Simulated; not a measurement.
# CuFS2, r2SCAN: a self-consistent calculation at fixed positions

Program: an electronic-structure code (development build), plane waves with its own PAW datasets. The cell is a known structure type with other elements put in, at an estimated volume. It was generated, and needn't be a real material.

## Input

Lengths are in Å, energies in eV and positions fractional. Keys for the starting density, mixing and convergence are left out.

```yaml
crystal:
  lattice:
    - [3.43155522, 0.0, 0.0]
    - [-1.71577761, 2.97181592, 0.0]
    - [0.0, -1.98120763, 6.14345139]
  atoms:
    - { symbol: Cu, position: [0.1481, 0.2962, 0.4443] }
    - { symbol: F, position: [0.0, 0.0, 0.0] }
    - { symbol: S, position: [0.2657, 0.5314, 0.7971] }
    - { symbol: S, position: [0.7425, 0.485, 0.2275] }
kpoints:
  mp_grid: { grid: [6, 6, 3], shift: [0.0, 0.0, 0.0] }
magnetization:
  spin_polarized: false
scf:
  occupations: { method: fermi_dirac }
  lower_state_search: "off"
hamiltonian:
  pseudopotentials: { kind: paw }
  xc: r2scan
basis:
  ecutwfc: 500
```

## Result

- Free energy: -9247.7182 eV per cell, -2311.9295 eV per atom (its zero depends on the PAW datasets)
- Energy extrapolated to zero smearing: -9247.6472 eV per cell
- Valence electrons: 38
- k-points at the start of the run: 34
- Spin: not polarised

Electrons near each atom are the smooth valence density's integral over a sphere (radii in Å: Cu 1.40, F 0.96, S 1.32). The spheres may overlap, only waves up to 11 Å⁻¹ are summed, and the values aren't ionic charges.

| Atom | Electrons |
|---|---|
| Cu 1 | 18.63 |
| F 2 | 6.60 |
| S 3 | 4.97 |
| S 4 | 5.13 |

Long-wave Fourier components of the smooth valence density, as its integral over the cell times exp(-iG·r), in electrons:

| h k l | d, Å | Re | Im |
|---|---|---|---|
| 0 0 1 | 6.144 | -7.87 | -6.21 |
| 0 0 2 | 3.072 | 12.0 | 10.1 |
| 0 1 -1 | 2.934 | 13.6 | 11.5 |
| 1 0 0 | 2.934 | 13.6 | -11.5 |
| 1 -1 0 | 2.934 | 13.6 | 11.5 |
| 0 1 0 | 2.828 | -3.26 | -13.3 |
| 1 0 -1 | 2.828 | -3.26 | 13.3 |
| 1 -1 1 | 2.828 | -3.26 | -13.3 |
| 0 1 -2 | 2.497 | -2.94 | -6.91 |
| 1 0 1 | 2.497 | -2.95 | 6.91 |
| 1 -1 -1 | 2.497 | -2.95 | -6.91 |
| 0 1 1 | 2.314 | 2.92 | 12.7 |
| 1 0 -2 | 2.314 | 2.92 | -12.7 |
| 1 -1 2 | 2.314 | 2.92 | 12.7 |

This state isn't known to be the ground state.
